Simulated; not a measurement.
# Tb2Ni2Mg3, PBE: a self-consistent calculation at fixed positions

Program: an electronic-structure code (development build), plane waves with its own PAW datasets. The cell is strained, with displaced atoms. It was generated, and needn't be a real material.

## Input

Lengths are in Å, energies in eV and positions fractional. Keys for the starting density, mixing and convergence are left out.

```yaml
crystal:
  lattice:
    - [3.996492, 0.033966, 0.03591]
    - [1.907742, -10.699738, -0.033012]
    - [-0.033017, -0.017587, -3.658849]
  atoms:
    - { symbol: Tb, position: [0.168635, 0.657524, 0.987014] }
    - { symbol: Tb, position: [0.837642, 0.338974, 0.00426] }
    - { symbol: Ni, position: [0.248734, 0.419212, 0.490216] }
    - { symbol: Ni, position: [0.728497, 0.571719, 0.528459] }
    - { symbol: Mg, position: [0.402658, 0.161992, 0.479252] }
    - { symbol: Mg, position: [0.566912, 0.834337, 0.495934] }
    - { symbol: Mg, position: [0.015407, 0.997497, 0.039727] }
kpoints:
  mp_grid: { grid: [5, 2, 5], shift: [0.0, 0.5, 0.5] }
magnetization:
  spin_polarized: false
scf:
  occupations: { method: fermi_dirac }
  lower_state_search: "off"
hamiltonian:
  pseudopotentials: { kind: paw }
  xc: pbe
basis:
  ecutwfc: 420
```

## Result

- Free energy: -37329.4992 eV per cell, -5332.7856 eV per atom (its zero depends on the PAW datasets)
- Energy extrapolated to zero smearing: -37328.6319 eV per cell
- Valence electrons: 104
- k-points at the start of the run: 25
- Spin: not polarised

Electrons near each atom are the smooth valence density's integral over a sphere (radii in Å: Tb 1.40, Ni 1.38, Mg 1.40). The spheres may overlap, only waves up to 11 Å⁻¹ are summed, and the values aren't ionic charges.

| Atom | Electrons |
|---|---|
| Tb 1 | 16.90 |
| Tb 2 | 16.94 |
| Ni 3 | 17.58 |
| Ni 4 | 17.56 |
| Mg 5 | 8.90 |
| Mg 6 | 8.90 |
| Mg 7 | 8.82 |

Long-wave Fourier components of the smooth valence density, as its integral over the cell times exp(-iG·r), in electrons:

| h k l | d, Å | Re | Im |
|---|---|---|---|
| 0 1 0 | 10.715 | -31.2 | -0.84 |
| 0 2 0 | 5.358 | 6.09 | 0.87 |
| 1 0 0 | 3.940 | 6.30 | -2.51 |
| 1 1 0 | 3.916 | -5.54 | -3.48 |
| 0 0 1 | 3.658 | -10.8 | -0.65 |
| 0 3 0 | 3.572 | 14.5 | 0.36 |
| 1 -1 0 | 3.512 | -3.65 | 0.56 |
| 0 1 1 | 3.472 | 7.88 | -3.82 |
| 1 2 0 | 3.462 | 4.07 | 2.32 |
| 0 1 -1 | 3.452 | 14.6 | 5.03 |
| 0 2 1 | 3.034 | -8.55 | -1.33 |
| 0 2 -1 | 3.008 | -14.8 | -0.49 |
| 1 -2 0 | 2.947 | 8.90 | -0.93 |
| 1 3 0 | 2.898 | 6.75 | -2.75 |

This state isn't known to be the ground state.
